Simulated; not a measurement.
# N2Br2O2C2, a composed functional: a self-consistent calculation at fixed positions

Program: an electronic-structure code (development build), plane waves with its own PAW datasets. The cell is a known structure type with other elements put in, then strained and with its atoms displaced. It was generated, and needn't be a real material.

## Input

Lengths are in Å, energies in eV and positions fractional. Keys for the starting density, mixing and convergence are left out.

```yaml
crystal:
  lattice:
    - [6.055907, 0.041279, 0.13791]
    - [0.04806, 7.159419, -0.242169]
    - [0.086077, -0.129826, 3.657774]
  atoms:
    - { symbol: "N", position: [0.786566, 0.254862, 0.223465] }
    - { symbol: "N", position: [0.214199, 0.756351, 0.78638] }
    - { symbol: Br, position: [0.994593, 0.996332, 0.023135] }
    - { symbol: Br, position: [0.010251, 0.484126, 0.003526] }
    - { symbol: O, position: [0.377607, 0.25488, 0.463532] }
    - { symbol: O, position: [0.630813, 0.752869, 0.554362] }
    - { symbol: C, position: [0.584648, 0.258564, 0.331002] }
    - { symbol: C, position: [0.425562, 0.747048, 0.668158] }
kpoints:
  mp_grid: { grid: [3, 3, 5], shift: [0.0, 0.5, 0.5] }
magnetization:
  spin_polarized: false
scf:
  occupations: { method: fermi_dirac }
  lower_state_search: "off"
hamiltonian:
  pseudopotentials: { kind: paw }
  xc:
    exchange: { pbe: { weight: 1.0, kappa: 1.003, mu: 0.2427 } }
    correlation: pbe
basis:
  ecutwfc: 420
```

## Result

- Free energy: -8007.2379 eV per cell, -1000.9047 eV per atom (its zero depends on the PAW datasets)
- Energy extrapolated to zero smearing: -8007.2332 eV per cell
- Valence electrons: 44
- k-points at the start of the run: 23
- Spin: not polarised

Electrons near each atom are the smooth valence density's integral over a sphere (radii in Å: N 1.02, Br 1.40, O 0.95, C 1.06). The spheres may overlap, only waves up to 11 Å⁻¹ are summed, and the values aren't ionic charges.

| Atom | Electrons |
|---|---|
| N 1 | 5.07 |
| N 2 | 4.92 |
| Br 3 | 5.82 |
| Br 4 | 5.77 |
| O 5 | 5.67 |
| O 6 | 5.72 |
| C 7 | 4.74 |
| C 8 | 4.65 |

Long-wave Fourier components of the smooth valence density, as its integral over the cell times exp(-iG·r), in electrons:

| h k l | d, Å | Re | Im |
|---|---|---|---|
| 0 1 0 | 7.146 | -0.25 | -0.44 |
| 1 0 0 | 6.050 | -0.36 | 0.20 |
| 1 1 0 | 4.654 | 3.55 | 0.03 |
| 1 -1 0 | 4.582 | -3.00 | 0.53 |
| 0 0 1 | 3.648 | -2.95 | -0.15 |
| 0 2 0 | 3.573 | -14.8 | 2.04 |
| 0 1 -1 | 3.345 | 13.6 | 0.11 |
| 1 0 1 | 3.191 | 20.7 | -1.26 |
| 0 1 1 | 3.161 | -12.8 | 0.11 |
| 1 2 0 | 3.098 | 14.4 | 0.00 |
| 1 0 -1 | 3.061 | 7.22 | 0.44 |
| 1 -2 0 | 3.055 | 14.1 | -0.69 |
| 2 0 0 | 3.025 | 1.43 | -0.27 |
| 1 -1 1 | 2.973 | -9.64 | 0.64 |

This state isn't known to be the ground state.
